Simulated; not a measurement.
# Yb2SeBr6, revPBE: a self-consistent calculation at fixed positions

Program: an electronic-structure code (development build), plane waves with its own PAW datasets. The cell is a known structure type with other elements put in, at an estimated volume. It was generated, and needn't be a real material.

## Input

Lengths are in Å, energies in eV and positions fractional. Keys for the starting density, mixing and convergence are left out.

```yaml
crystal:
  lattice:
    - [0.0, 5.08449258, 5.08449258]
    - [5.08449258, 0.0, 5.08449258]
    - [5.08449258, 5.08449258, 0.0]
  atoms:
    - { symbol: Yb, position: [0.25, 0.25, 0.25] }
    - { symbol: Yb, position: [0.75, 0.75, 0.75] }
    - { symbol: Se, position: [0.0, 0.0, 0.0] }
    - { symbol: Br, position: [0.755, 0.245, 0.245] }
    - { symbol: Br, position: [0.245, 0.755, 0.245] }
    - { symbol: Br, position: [0.245, 0.755, 0.755] }
    - { symbol: Br, position: [0.755, 0.245, 0.755] }
    - { symbol: Br, position: [0.245, 0.245, 0.755] }
    - { symbol: Br, position: [0.755, 0.755, 0.245] }
kpoints:
  mp_grid: { grid: [3, 3, 3], shift: [0.0, 0.0, 0.0] }
magnetization:
  spin_polarized: false
scf:
  occupations: { method: gaussian, width: 0.2488 }
  lower_state_search: "off"
hamiltonian:
  pseudopotentials: { kind: paw }
  xc: revpbe
basis:
  ecutwfc: 420
```

## Result

- Free energy: -49811.2981 eV per cell, -5534.5887 eV per atom (its zero depends on the PAW datasets)
- Energy extrapolated to zero smearing: -49811.2035 eV per cell
- Valence electrons: 106
- k-points at the start of the run: 4
- Spin: not polarised

Electrons near each atom are the smooth valence density's integral over a sphere (radii in Å: Yb 1.40, Se 1.40, Br 1.40). The spheres may overlap, only waves up to 11 Å⁻¹ are summed, and the values aren't ionic charges.

| Atom | Electrons |
|---|---|
| Yb 1 | 21.87 |
| Yb 2 | 21.87 |
| Se 3 | 15.20 |
| Br 4 | 6.11 |
| Br 5 | 6.11 |
| Br 6 | 6.11 |
| Br 7 | 6.11 |
| Br 8 | 6.11 |
| Br 9 | 6.11 |

Long-wave Fourier components of the smooth valence density, as its integral over the cell times exp(-iG·r), in electrons:

| h k l | d, Å | Re | Im |
|---|---|---|---|
| 0 0 1 | 5.871 | 15.1 | 0.00 |
| 0 1 0 | 5.871 | 15.1 | 0.00 |
| 1 0 0 | 5.871 | 15.1 | 0.00 |
| 1 1 1 | 5.871 | 15.1 | 0.00 |
| 0 1 1 | 5.085 | -16.6 | 0.00 |
| 1 0 1 | 5.085 | -16.6 | 0.00 |
| 1 1 0 | 5.085 | -16.6 | 0.00 |
| 0 1 -1 | 3.595 | 40.4 | 0.00 |
| 1 0 -1 | 3.595 | 40.4 | 0.00 |
| 1 1 2 | 3.595 | 40.4 | 0.00 |
| 1 2 1 | 3.595 | 40.4 | 0.00 |
| 1 -1 0 | 3.595 | 40.4 | 0.00 |
| 2 1 1 | 3.595 | 40.4 | 0.00 |
| 0 1 2 | 3.066 | 10.7 | 0.00 |

This state isn't known to be the ground state.
